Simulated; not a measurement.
# Pb2O7N2F2, PBE: a self-consistent calculation at fixed positions

Program: an electronic-structure code (development build), plane waves with its own PAW datasets. The cell is strained, with displaced atoms. It was generated, and needn't be a real material.

## Input

Lengths are in Å, energies in eV and positions fractional. Keys for the starting density, mixing and convergence are left out.

```yaml
crystal:
  lattice:
    - [-5.351147, 0.134661, 0.03335]
    - [-0.031658, -0.199485, 5.088713]
    - [-0.211903, 7.24264, 2.238364]
  atoms:
    - { symbol: Pb, position: [0.999557, 0.123595, 0.758854] }
    - { symbol: Pb, position: [0.003787, 0.882416, 0.240266] }
    - { symbol: O, position: [0.501651, 0.290137, 0.762817] }
    - { symbol: O, position: [0.508387, 0.056606, 0.231929] }
    - { symbol: O, position: [0.286127, 0.672887, 0.620515] }
    - { symbol: O, position: [0.701344, 0.29102, 0.384175] }
    - { symbol: O, position: [0.700861, 0.679396, 0.619179] }
    - { symbol: O, position: [0.283342, 0.307752, 0.377398] }
    - { symbol: "N", position: [0.493824, 0.557865, 0.681184] }
    - { symbol: "N", position: [0.500445, 0.229235, 0.32376] }
    - { symbol: F, position: [0.749381, 0.778481, 0.997508] }
    - { symbol: F, position: [0.251723, 0.764, 0.995645] }
    - { symbol: O, position: [0.99686, 0.280325, 0.991908] }
kpoints:
  mp_grid: { grid: [4, 4, 3], shift: [0.0, 0.5, 0.5] }
magnetization:
  spin_polarized: false
scf:
  occupations: { method: gaussian, width: 0.0348 }
  lower_state_search: "off"
hamiltonian:
  pseudopotentials: { kind: paw }
  xc: pbe
basis:
  ecutwfc: 420
```

## Result

- Free energy: -30154.1512 eV per cell, -2319.5501 eV per atom (its zero depends on the PAW datasets)
- Energy extrapolated to zero smearing: -30154.1438 eV per cell
- Valence electrons: 94
- k-points at the start of the run: 24
- Spin: not polarised

Electrons near each atom are the smooth valence density's integral over a sphere (radii in Å: Pb 1.40, O 0.95, N 1.02, F 0.96). The spheres may overlap, only waves up to 11 Å⁻¹ are summed, and the values aren't ionic charges.

| Atom | Electrons |
|---|---|
| Pb 1 | 11.79 |
| Pb 2 | 11.72 |
| O 3 | 5.72 |
| O 4 | 5.92 |
| O 5 | 5.81 |
| O 6 | 5.90 |
| O 7 | 5.85 |
| O 8 | 5.82 |
| N 9 | 6.17 |
| N 10 | 6.52 |
| F 11 | 6.56 |
| F 12 | 6.56 |
| O 13 | 5.39 |

Long-wave Fourier components of the smooth valence density, as its integral over the cell times exp(-iG·r), in electrons:

| h k l | d, Å | Re | Im |
|---|---|---|---|
| 0 0 1 | 7.317 | 1.37 | 0.70 |
| 1 0 0 | 5.345 | 2.51 | -0.19 |
| 0 1 0 | 4.921 | 8.37 | -2.94 |
| 0 1 1 | 4.679 | 8.39 | -2.84 |
| 1 0 1 | 4.429 | 12.5 | 0.30 |
| 1 0 -1 | 4.212 | 12.2 | 0.07 |
| 0 1 -1 | 3.669 | 9.49 | 18.1 |
| 0 0 2 | 3.659 | -12.9 | 0.73 |
| 1 -1 0 | 3.625 | 12.4 | -1.97 |
| 1 1 0 | 3.616 | 13.5 | 4.90 |
| 1 1 1 | 3.577 | 13.4 | 3.66 |
| 1 -1 -1 | 3.467 | 12.6 | -3.43 |
| 0 1 2 | 3.382 | 9.04 | 16.8 |
| 1 0 2 | 3.096 | 1.24 | 1.13 |

This state isn't known to be the ground state.
